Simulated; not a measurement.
# Hf2Co4, PBE: a self-consistent calculation at fixed positions

Program: an electronic-structure code (development build), plane waves with its own PAW datasets. The cell is strained, with displaced atoms. It was generated, and needn't be a real material.

## Input

Lengths are in Å, energies in eV and positions fractional. Keys for the starting density, mixing and convergence are left out.

```yaml
crystal:
  lattice:
    - [-0.010827, 3.344567, 3.432013]
    - [3.431871, -0.02838, 3.449566]
    - [3.415483, 3.345732, -0.011992]
  atoms:
    - { symbol: Hf, position: [0.99628, 0.989777, 0.018181] }
    - { symbol: Hf, position: [0.260424, 0.242909, 0.245684] }
    - { symbol: Co, position: [0.630387, 0.621878, 0.61195] }
    - { symbol: Co, position: [0.139211, 0.622046, 0.616114] }
    - { symbol: Co, position: [0.627265, 0.618549, 0.128364] }
    - { symbol: Co, position: [0.62597, 0.118899, 0.626353] }
kpoints:
  mp_grid: { grid: [5, 5, 5], shift: [0.0, 0.0, 0.0] }
magnetization:
  spin_polarized: false
scf:
  occupations: { method: fermi_dirac }
  lower_state_search: "off"
hamiltonian:
  pseudopotentials: { kind: paw }
  xc: pbe
basis:
  ecutwfc: 420
```

## Result

- Free energy: -51949.5028 eV per cell, -8658.2505 eV per atom (its zero depends on the PAW datasets)
- Energy extrapolated to zero smearing: -51949.3663 eV per cell
- Valence electrons: 120
- k-points at the start of the run: 63
- Spin: not polarised

Electrons near each atom are the smooth valence density's integral over a sphere (radii in Å: Hf 1.40, Co 1.39). The spheres may overlap, only waves up to 11 Å⁻¹ are summed, and the values aren't ionic charges.

| Atom | Electrons |
|---|---|
| Hf 1 | 24.19 |
| Hf 2 | 24.19 |
| Co 3 | 17.20 |
| Co 4 | 17.18 |
| Co 5 | 17.19 |
| Co 6 | 17.17 |

Long-wave Fourier components of the smooth valence density, as its integral over the cell times exp(-iG·r), in electrons:

| h k l | d, Å | Re | Im |
|---|---|---|---|
| 0 1 0 | 3.963 | 0.65 | 0.74 |
| 0 0 1 | 3.938 | -0.88 | -4.03 |
| 1 0 0 | 3.936 | -1.55 | 0.04 |
| 1 1 1 | 3.919 | -0.53 | 0.13 |
| 1 1 0 | 3.447 | 0.61 | 2.03 |
| 0 1 1 | 3.429 | 1.73 | -2.20 |
| 1 0 1 | 3.359 | 1.30 | -0.98 |
| 1 2 1 | 2.433 | 29.6 | 0.19 |
| 1 0 -1 | 2.429 | 29.3 | 0.94 |
| 0 1 -1 | 2.416 | 29.1 | 0.56 |
| 1 -1 0 | 2.409 | 29.2 | -1.72 |
| 2 1 1 | 2.395 | 29.2 | -0.04 |
| 1 1 2 | 2.390 | 29.0 | -2.41 |
| 1 2 0 | 2.080 | 24.8 | 29.9 |

This state isn't known to be the ground state.
